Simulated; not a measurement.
# Ba2Al2Ge2H2, LDA: a self-consistent calculation at fixed positions

Program: an electronic-structure code (development build), plane waves with its own PAW datasets. The cell is strained, with displaced atoms. It was generated, and needn't be a real material.

## Input

Lengths are in Å, energies in eV and positions fractional. Keys for the starting density, mixing and convergence are left out.

```yaml
crystal:
  lattice:
    - [2.111984, 3.658819, -4.989781]
    - [-2.235165, 3.900838, 0.123284]
    - [2.020032, 3.947531, 5.159754]
  atoms:
    - { symbol: Ba, position: [0.006864, 0.991273, 0.996866] }
    - { symbol: Ba, position: [0.512523, 0.971218, 0.519015] }
    - { symbol: Al, position: [0.064726, 0.6748, 0.601715] }
    - { symbol: Al, position: [0.57512, 0.667994, 0.109378] }
    - { symbol: Ge, position: [0.430899, 0.371532, 0.881852] }
    - { symbol: Ge, position: [0.944922, 0.315897, 0.398047] }
    - { symbol: H, position: [0.391716, 0.658735, 0.271926] }
    - { symbol: H, position: [0.894173, 0.652497, 0.772214] }
kpoints:
  mp_grid: { grid: [3, 5, 3], shift: [0.5, 0.0, 0.0] }
magnetization:
  spin_polarized: false
scf:
  occupations: { method: fermi_dirac }
  lower_state_search: "off"
hamiltonian:
  pseudopotentials: { kind: paw }
  xc: lda
basis:
  ecutwfc: 420
```

## Result

- Free energy: -21051.9371 eV per cell, -2631.4921 eV per atom (its zero depends on the PAW datasets)
- Energy extrapolated to zero smearing: -21051.9339 eV per cell
- Valence electrons: 56
- k-points at the start of the run: 23
- Spin: not polarised

Electrons near each atom are the smooth valence density's integral over a sphere (radii in Å: Ba 1.40, Al 1.40, Ge 1.40, H 0.66). The spheres may overlap, only waves up to 11 Å⁻¹ are summed, and the values aren't ionic charges.

| Atom | Electrons |
|---|---|
| Ba 1 | 7.40 |
| Ba 2 | 7.42 |
| Al 3 | 2.24 |
| Al 4 | 2.14 |
| Ge 5 | 13.05 |
| Ge 6 | 13.07 |
| H 7 | 0.66 |
| H 8 | 0.67 |

Long-wave Fourier components of the smooth valence density, as its integral over the cell times exp(-iG·r), in electrons:

| h k l | d, Å | Re | Im |
|---|---|---|---|
| 0 0 1 | 5.995 | -0.83 | 1.94 |
| 1 0 0 | 5.924 | 0.49 | -0.68 |
| 1 0 -1 | 5.069 | -12.0 | 5.06 |
| 0 1 1 | 4.194 | -2.82 | -0.25 |
| 1 1 0 | 4.022 | 2.88 | -1.08 |
| 1 1 1 | 3.845 | -2.47 | 16.3 |
| 0 1 0 | 3.824 | -4.28 | -13.7 |
| 1 0 1 | 3.683 | -2.56 | -17.0 |
| 0 1 2 | 3.147 | 23.1 | -14.5 |
| 1 -1 -1 | 3.115 | 11.6 | -18.9 |
| 1 0 -2 | 3.086 | 0.99 | -0.24 |
| 2 0 -1 | 3.057 | -0.10 | 0.40 |
| 0 0 2 | 2.997 | 9.10 | 17.7 |
| 1 1 -1 | 2.993 | 22.5 | 13.4 |

This state isn't known to be the ground state.
